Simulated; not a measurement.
# TiRb2Cl6, a composed functional: a self-consistent calculation at fixed positions

Program: an electronic-structure code (development build), plane waves with its own PAW datasets. The cell is strained, with displaced atoms. It was generated, and needn't be a real material.

## Input

Lengths are in Å, energies in eV and positions fractional. Keys for the starting density, mixing and convergence are left out.

```yaml
crystal:
  lattice:
    - [-0.000285, 4.919976, 4.918881]
    - [4.918193, 0.000603, 4.917993]
    - [4.917801, 4.918696, 0.000996]
  atoms:
    - { symbol: Ti, position: [0.991982, 0.002399, 0.001684] }
    - { symbol: Rb, position: [0.246087, 0.253731, 0.25401] }
    - { symbol: Rb, position: [0.752212, 0.753197, 0.74786] }
    - { symbol: Cl, position: [0.762785, 0.229977, 0.237885] }
    - { symbol: Cl, position: [0.23821, 0.766125, 0.232228] }
    - { symbol: Cl, position: [0.243189, 0.769353, 0.756388] }
    - { symbol: Cl, position: [0.766152, 0.230481, 0.765616] }
    - { symbol: Cl, position: [0.242207, 0.232483, 0.763159] }
    - { symbol: Cl, position: [0.759408, 0.75378, 0.243499] }
kpoints:
  mp_grid: { grid: [2, 2, 2], shift: [0, 0, 0] }
magnetization:
  spin_polarized: false
scf:
  occupations: { method: fermi_dirac }
hamiltonian:
  pseudopotentials: { kind: paw }
  xc:
    exchange: hjs_pbesol
    correlation: pbesol
    exx: { coeff: 0.208, omega: 0.289 }
basis:
  ecutwfc: 420
```

## Result

The hybrid ran on the mesh above. Its free energy and density were then corrected to a 3×3×3 mesh, by adding the change that a PBEsol run showed between the two meshes.

- Free energy: -15353.4956 eV per cell, -1705.9440 eV per atom (its zero depends on the PAW datasets)
- Valence electrons: 72
- k-points at the start of the run: 8
- Spin: not polarised

Electrons near each atom are the smooth valence density's integral over a sphere (radii in Å: Ti 1.40, Rb 1.40, Cl 1.28). The spheres may overlap, only waves up to 11 Å⁻¹ are summed, and the values aren't ionic charges.

| Atom | Electrons |
|---|---|
| Ti 1 | 11.10 |
| Rb 2 | 7.44 |
| Rb 3 | 7.44 |
| Cl 4 | 6.26 |
| Cl 5 | 6.24 |
| Cl 6 | 6.24 |
| Cl 7 | 6.26 |
| Cl 8 | 6.24 |
| Cl 9 | 6.23 |

Long-wave Fourier components of the smooth valence density, as its integral over the cell times exp(-iG·r), in electrons:

| h k l | d, Å | Re | Im |
|---|---|---|---|
| 1 0 0 | 5.680 | 12.6 | 0.40 |
| 1 1 1 | 5.680 | 13.0 | 0.25 |
| 0 1 0 | 5.679 | 13.5 | -0.05 |
| 0 0 1 | 5.678 | 12.3 | -0.09 |
| 1 0 1 | 4.919 | 7.74 | 0.17 |
| 0 1 1 | 4.918 | 7.72 | 0.33 |
| 1 1 0 | 4.918 | 7.55 | -0.08 |
| 2 1 1 | 3.479 | 9.36 | 0.27 |
| 1 -1 0 | 3.478 | 9.53 | 0.76 |
| 1 1 2 | 3.478 | 9.52 | -0.45 |
| 1 2 1 | 3.478 | 9.56 | -0.78 |
| 1 0 -1 | 3.478 | 9.30 | 0.60 |
| 0 1 -1 | 3.477 | 9.49 | -0.90 |
| 2 0 1 | 2.967 | 5.64 | 0.67 |

This state isn't known to be the ground state.
